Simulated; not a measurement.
# O6CaK2W, PBE: a self-consistent calculation at fixed positions

Program: an electronic-structure code (development build), plane waves with its own PAW datasets. The cell is a slab in vacuum. It was generated, and needn't be a real material.

## Input

Lengths are in Å, energies in eV and positions fractional. Keys for the starting density, mixing and convergence are left out.

```yaml
crystal:
  lattice:
    - [5.893035, 0.0, 0.0]
    - [2.99049, 5.109274, 0.0]
    - [0.0, 0.0, 22.71293748]
  atoms:
    - { symbol: O, position: [0.085286, 0.141758, 0.47408442] }
    - { symbol: O, position: [0.60743, 0.116473, 0.46125114] }
    - { symbol: O, position: [0.517285, 0.441794, 0.57101691] }
    - { symbol: O, position: [0.988357, 0.478231, 0.58288047] }
    - { symbol: Ca, position: [0.306054, 0.298869, 0.52302443] }
    - { symbol: K, position: [0.968594, 0.962409, 0.57648706] }
    - { symbol: K, position: [0.638168, 0.620863, 0.46989545] }
    - { symbol: W, position: [0.961092, 0.962708, 0.41711954] }
    - { symbol: O, position: [0.11324, 0.668521, 0.46338135] }
    - { symbol: O, position: [0.487136, 0.925412, 0.57583017] }
kpoints:
  mp_grid: { grid: [4, 4, 1], shift: [0.0, 0.5, 0.0] }
magnetization:
  spin_polarized: false
scf:
  occupations: { method: fermi_dirac }
hamiltonian:
  pseudopotentials: { kind: paw }
  xc: pbe
basis:
  ecutwfc: 420
```

## Result

- Free energy: -18672.6616 eV per cell, -1867.2662 eV per atom (its zero depends on the PAW datasets)
- Energy extrapolated to zero smearing: -18672.4161 eV per cell
- Valence electrons: 78
- k-points at the start of the run: 8
- Spin: not polarised

Electrons near each atom are the smooth valence density's integral over a sphere (radii in Å: O 0.95, Ca 1.40, K 1.40, W 1.40). The spheres may overlap, only waves up to 11 Å⁻¹ are summed, and the values aren't ionic charges.

| Atom | Electrons |
|---|---|
| O 1 | 5.53 |
| O 2 | 5.53 |
| O 3 | 5.33 |
| O 4 | 5.30 |
| Ca 5 | 9.05 |
| K 6 | 7.83 |
| K 7 | 7.86 |
| W 8 | 12.47 |
| O 9 | 5.63 |
| O 10 | 5.28 |

Long-wave Fourier components of the smooth valence density, as its integral over the cell times exp(-iG·r), in electrons:

| h k l | d, Å | Re | Im |
|---|---|---|---|
| 0 0 1 | 22.713 | -71.7 | 1.71 |
| 0 0 2 | 11.357 | 54.7 | -2.69 |
| 0 0 3 | 7.571 | -32.0 | 2.22 |
| 0 0 4 | 5.678 | 9.49 | 0.22 |
| 1 1 0 | 5.124 | 5.42 | 8.39 |
| 0 1 0 | 5.109 | 8.88 | -1.95 |
| 1 0 0 | 5.086 | 8.99 | -0.48 |
| 1 1 1 | 4.998 | -2.07 | -12.8 |
| 1 1 -1 | 4.998 | -6.27 | -2.26 |
| 0 1 1 | 4.985 | -5.36 | -2.65 |
| 0 1 -1 | 4.985 | -9.36 | 7.49 |
| 1 0 1 | 4.963 | -5.38 | -3.35 |
| 1 0 -1 | 4.963 | -9.12 | 5.35 |
| 1 1 2 | 4.670 | -2.46 | 14.0 |

This state isn't known to be the ground state.
